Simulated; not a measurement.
# Se4C4H2Li2, PBE: a self-consistent calculation at fixed positions

Program: an electronic-structure code (development build), plane waves with its own PAW datasets. The cell is a known structure type with other elements put in, then strained and with its atoms displaced. It was generated, and needn't be a real material.

## Input

Lengths are in Å, energies in eV and positions fractional. Keys for the starting density, mixing and convergence are left out.

```yaml
crystal:
  lattice:
    - [4.13593, -0.081319, -0.083912]
    - [1.080801, 5.712007, 0.071569]
    - [0.322807, 2.097568, 8.995421]
  atoms:
    - { symbol: Se, position: [0.8812, 0.821581, 0.717062] }
    - { symbol: Se, position: [0.098779, 0.182844, 0.28027] }
    - { symbol: Se, position: [0.600548, 0.274548, 0.642377] }
    - { symbol: Se, position: [0.409907, 0.721465, 0.356059] }
    - { symbol: C, position: [0.804152, 0.056668, 0.753108] }
    - { symbol: C, position: [0.19734, 0.938157, 0.247415] }
    - { symbol: C, position: [0.932708, 0.108544, 0.933582] }
    - { symbol: C, position: [0.084952, 0.887436, 0.069612] }
    - { symbol: H, position: [0.866464, 0.317628, 0.944741] }
    - { symbol: H, position: [0.135764, 0.678359, 0.052836] }
    - { symbol: Li, position: [0.441855, 0.677, 0.621687] }
    - { symbol: Li, position: [0.555179, 0.321161, 0.376903] }
kpoints:
  mp_grid: { grid: [5, 3, 2], shift: [0.0, 0.0, 0.5] }
magnetization:
  spin_polarized: false
scf:
  occupations: { method: cold, width: 0.0458 }
  lower_state_search: "off"
hamiltonian:
  pseudopotentials: { kind: paw }
  xc: pbe
basis:
  ecutwfc: 420
```

## Result

- Free energy: -23307.8811 eV per cell, -1942.3234 eV per atom (its zero depends on the PAW datasets)
- Energy extrapolated to zero smearing: -23307.8811 eV per cell
- Valence electrons: 88
- k-points at the start of the run: 15
- Spin: not polarised

Electrons near each atom are the smooth valence density's integral over a sphere (radii in Å: Se 1.40, C 1.06, H 0.66, Li 1.40). The spheres may overlap, only waves up to 11 Å⁻¹ are summed, and the values aren't ionic charges.

| Atom | Electrons |
|---|---|
| Se 1 | 16.14 |
| Se 2 | 16.00 |
| Se 3 | 15.97 |
| Se 4 | 15.94 |
| C 5 | 5.21 |
| C 6 | 5.02 |
| C 7 | 3.70 |
| C 8 | 3.71 |
| H 9 | 0.70 |
| H 10 | 0.69 |
| Li 11 | 3.11 |
| Li 12 | 3.13 |

Long-wave Fourier components of the smooth valence density, as its integral over the cell times exp(-iG·r), in electrons:

| h k l | d, Å | Re | Im |
|---|---|---|---|
| 0 0 1 | 8.965 | -20.1 | -0.21 |
| 0 1 0 | 5.561 | 15.8 | -0.10 |
| 0 1 1 | 5.343 | 4.56 | 0.61 |
| 0 0 2 | 4.482 | -31.0 | -0.51 |
| 0 1 -1 | 4.282 | 7.20 | -0.56 |
| 1 0 0 | 4.078 | 2.63 | 1.61 |
| 0 1 2 | 3.997 | -19.6 | -0.55 |
| 1 0 -1 | 3.756 | 48.9 | -0.54 |
| 1 0 1 | 3.670 | -14.4 | -1.52 |
| 1 1 0 | 3.590 | 23.0 | -0.76 |
| 1 1 1 | 3.493 | -43.3 | -1.16 |
| 1 1 -1 | 3.193 | 29.6 | 0.74 |
| 0 1 -2 | 3.137 | -2.91 | 0.49 |
| 1 0 -2 | 3.064 | -24.2 | -0.84 |

This state isn't known to be the ground state.
